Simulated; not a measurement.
# ZrF6Cd2, a composed functional: a self-consistent calculation at fixed positions

Program: an electronic-structure code (development build), plane waves with its own PAW datasets. The cell is a known structure type with other elements put in, at an estimated volume. It was generated, and needn't be a real material.

## Input

Lengths are in Å, energies in eV and positions fractional. Keys for the starting density, mixing and convergence are left out.

```yaml
crystal:
  lattice:
    - [2.942161, 5.09597, 0.0]
    - [-2.942161, 5.09597, 0.0]
    - [0.0, 0.0, 4.599135]
  atoms:
    - { symbol: Zr, position: [0.0, 0.0, 0.0] }
    - { symbol: F, position: [0.16, 0.68, 0.198] }
    - { symbol: F, position: [0.16, 0.16, 0.198] }
    - { symbol: F, position: [0.68, 0.16, 0.198] }
    - { symbol: F, position: [0.84, 0.32, 0.802] }
    - { symbol: F, position: [0.32, 0.84, 0.802] }
    - { symbol: F, position: [0.84, 0.84, 0.802] }
    - { symbol: Cd, position: [0.3333, 0.3334, 0.692] }
    - { symbol: Cd, position: [0.6667, 0.6666, 0.308] }
kpoints:
  mp_grid: { grid: [2, 2, 3], shift: [0, 0, 0] }
magnetization:
  spin_polarized: false
scf:
  occupations: { method: gaussian, width: 0.2898 }
hamiltonian:
  pseudopotentials: { kind: paw }
  xc:
    exchange: pbe
    correlation: pbe
    exx: { coeff: 0.303, omega: 0.21 }
basis:
  ecutwfc: 420
```

## Result

The hybrid ran on the mesh above. Its free energy and density were then corrected to a 4×4×4 mesh, by adding the change that a PBE run showed between the two meshes.

- Free energy: -25557.0048 eV per cell, -2839.6672 eV per atom (its zero depends on the PAW datasets)
- Valence electrons: 94
- k-points at the start of the run: 6
- Spin: not polarised

Electrons near each atom are the smooth valence density's integral over a sphere (radii in Å: Zr 1.40, F 0.96, Cd 1.40). The spheres may overlap, only waves up to 11 Å⁻¹ are summed, and the values aren't ionic charges.

| Atom | Electrons |
|---|---|
| Zr 1 | 11.89 |
| F 2 | 6.84 |
| F 3 | 6.84 |
| F 4 | 6.84 |
| F 5 | 6.84 |
| F 6 | 6.84 |
| F 7 | 6.84 |
| Cd 8 | 18.34 |
| Cd 9 | 18.34 |

Long-wave Fourier components of the smooth valence density, as its integral over the cell times exp(-iG·r), in electrons:

| h k l | d, Å | Re | Im |
|---|---|---|---|
| 0 1 0 | 5.096 | 0.21 | 0.00 |
| 1 0 0 | 5.096 | 0.23 | 0.00 |
| 1 1 0 | 5.096 | 0.23 | 0.00 |
| 0 0 1 | 4.599 | 8.88 | 0.00 |
| 0 1 1 | 3.414 | 29.0 | 0.00 |
| 0 1 -1 | 3.414 | -0.39 | 0.00 |
| 1 0 1 | 3.414 | 29.0 | 0.00 |
| 1 0 -1 | 3.414 | -0.40 | 0.00 |
| 1 1 1 | 3.414 | -0.40 | 0.00 |
| 1 1 -1 | 3.414 | 29.0 | 0.00 |
| 1 2 0 | 2.942 | 21.5 | 0.00 |
| 1 -1 0 | 2.942 | 21.5 | 0.00 |
| 2 1 0 | 2.942 | 21.5 | 0.00 |
| 0 2 0 | 2.548 | -22.1 | 0.00 |

This state isn't known to be the ground state.
